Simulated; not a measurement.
# IrClBa2, r2SCAN: a self-consistent calculation at fixed positions

Program: an electronic-structure code (development build), plane waves with its own PAW datasets. The cell is a known structure type with other elements put in, at an estimated volume. It was generated, and needn't be a real material.

## Input

Lengths are in Å, energies in eV and positions fractional. Keys for the starting density, mixing and convergence are left out.

```yaml
crystal:
  lattice:
    - [2.28733386, 3.96177586, 0.0]
    - [-2.28733386, 3.96177586, 0.0]
    - [-2.28733386, 1.32058896, 7.47791897]
  atoms:
    - { symbol: Ir, position: [0.5, 0.0, 0.5] }
    - { symbol: Cl, position: [0.0, 0.0, 0.0] }
    - { symbol: Ba, position: [0.245, 0.51, 0.735] }
    - { symbol: Ba, position: [0.755, 0.49, 0.265] }
kpoints:
  mp_grid: { grid: [5, 5, 3], shift: [0.0, 0.0, 0.0] }
magnetization:
  spin_polarized: false
scf:
  occupations: { method: fermi_dirac }
  lower_state_search: "off"
hamiltonian:
  pseudopotentials: { kind: paw }
  xc: r2scan
basis:
  ecutwfc: 500
```

## Result

- Free energy: -24965.8094 eV per cell, -6241.4524 eV per atom (its zero depends on the PAW datasets)
- Energy extrapolated to zero smearing: -24965.8041 eV per cell
- Valence electrons: 44
- k-points at the start of the run: 24
- Spin: not polarised

Electrons near each atom are the smooth valence density's integral over a sphere (radii in Å: Ir 1.40, Cl 1.28, Ba 1.40). The spheres may overlap, only waves up to 11 Å⁻¹ are summed, and the values aren't ionic charges.

| Atom | Electrons |
|---|---|
| Ir 1 | 15.98 |
| Cl 2 | 6.25 |
| Ba 3 | 7.39 |
| Ba 4 | 7.39 |

Long-wave Fourier components of the smooth valence density, as its integral over the cell times exp(-iG·r), in electrons:

| h k l | d, Å | Re | Im |
|---|---|---|---|
| 0 0 1 | 7.478 | -11.1 | 0.00 |
| 0 1 1 | 3.901 | -7.43 | 0.00 |
| 1 0 0 | 3.901 | -7.43 | 0.00 |
| 1 1 0 | 3.901 | -7.43 | 0.00 |
| 0 0 2 | 3.739 | 7.26 | 0.00 |
| 0 1 0 | 3.736 | 7.15 | 0.00 |
| 1 0 -1 | 3.736 | 7.15 | 0.00 |
| 1 1 1 | 3.736 | 7.15 | 0.00 |
| 0 1 2 | 3.236 | 22.6 | 0.00 |
| 1 0 1 | 3.236 | 22.6 | 0.00 |
| 1 1 -1 | 3.236 | 22.6 | 0.00 |
| 0 1 -1 | 2.970 | -5.46 | 0.00 |
| 1 0 -2 | 2.970 | -5.46 | 0.00 |
| 1 1 2 | 2.970 | -5.46 | 0.00 |

This state isn't known to be the ground state.
